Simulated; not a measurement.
# Sn4Sr2Cu2, ωPBEh: a self-consistent calculation at fixed positions

Program: an electronic-structure code (development build), plane waves with its own PAW datasets. The cell is strained, with displaced atoms. It was generated, and needn't be a real material.

## Input

Lengths are in Å, energies in eV and positions fractional. Keys for the starting density, mixing and convergence are left out.

```yaml
crystal:
  lattice:
    - [4.647071, 0.13816, 0.047762]
    - [2.028018, -9.869534, 0.005213]
    - [-0.04724, -0.008632, -4.487487]
  atoms:
    - { symbol: Sn, position: [0.996583, 0.941916, 0.788463] }
    - { symbol: Sn, position: [0.941031, 0.107221, 0.207284] }
    - { symbol: Sr, position: [0.301247, 0.22287, 0.669217] }
    - { symbol: Sr, position: [0.60272, 0.790095, 0.269563] }
    - { symbol: Sn, position: [0.733236, 0.508931, 0.723666] }
    - { symbol: Sn, position: [0.237266, 0.525291, 0.221686] }
    - { symbol: Cu, position: [0.205809, 0.665077, 0.731252] }
    - { symbol: Cu, position: [0.808591, 0.336842, 0.224514] }
kpoints:
  mp_grid: { grid: [3, 1, 3], shift: [0, 0, 0] }
magnetization:
  spin_polarized: false
scf:
  occupations: { method: gaussian, width: 0.0657 }
hamiltonian:
  pseudopotentials: { kind: paw }
  xc: wpbeh
basis:
  ecutwfc: 420
```

## Result

The hybrid ran on the mesh above. Its free energy and density were then corrected to a 4×2×4 mesh, by adding the change that a PBE run showed between the two meshes.

- Free energy: -44443.7935 eV per cell, -5555.4742 eV per atom (its zero depends on the PAW datasets)
- Valence electrons: 114
- k-points at the start of the run: 5
- Spin: not polarised

Electrons near each atom are the smooth valence density's integral over a sphere (radii in Å: Sn 1.40, Sr 1.40, Cu 1.40). The spheres may overlap, only waves up to 11 Å⁻¹ are summed, and the values aren't ionic charges.

| Atom | Electrons |
|---|---|
| Sn 1 | 12.38 |
| Sn 2 | 12.56 |
| Sr 3 | 8.05 |
| Sr 4 | 8.01 |
| Sn 5 | 12.23 |
| Sn 6 | 12.27 |
| Cu 7 | 18.54 |
| Cu 8 | 18.63 |

Long-wave Fourier components of the smooth valence density, as its integral over the cell times exp(-iG·r), in electrons:

| h k l | d, Å | Re | Im |
|---|---|---|---|
| 0 1 0 | 9.925 | -18.7 | -0.75 |
| 0 2 0 | 4.963 | 3.40 | -6.95 |
| 1 0 0 | 4.579 | 23.8 | 1.25 |
| 0 0 1 | 4.487 | 2.17 | -0.58 |
| 1 1 0 | 4.460 | 31.4 | -3.46 |
| 0 1 1 | 4.093 | -22.0 | -1.31 |
| 0 1 -1 | 4.084 | 28.5 | -3.23 |
| 1 -1 0 | 3.910 | -10.4 | 9.06 |
| 1 2 0 | 3.697 | -19.0 | 1.16 |
| 0 2 1 | 3.333 | 19.5 | 7.91 |
| 0 2 -1 | 3.323 | -9.85 | -1.79 |
| 0 3 0 | 3.308 | 8.30 | 5.60 |
| 1 0 -1 | 3.239 | -15.1 | 3.47 |
| 1 1 -1 | 3.194 | 22.1 | -0.45 |

This state isn't known to be the ground state.
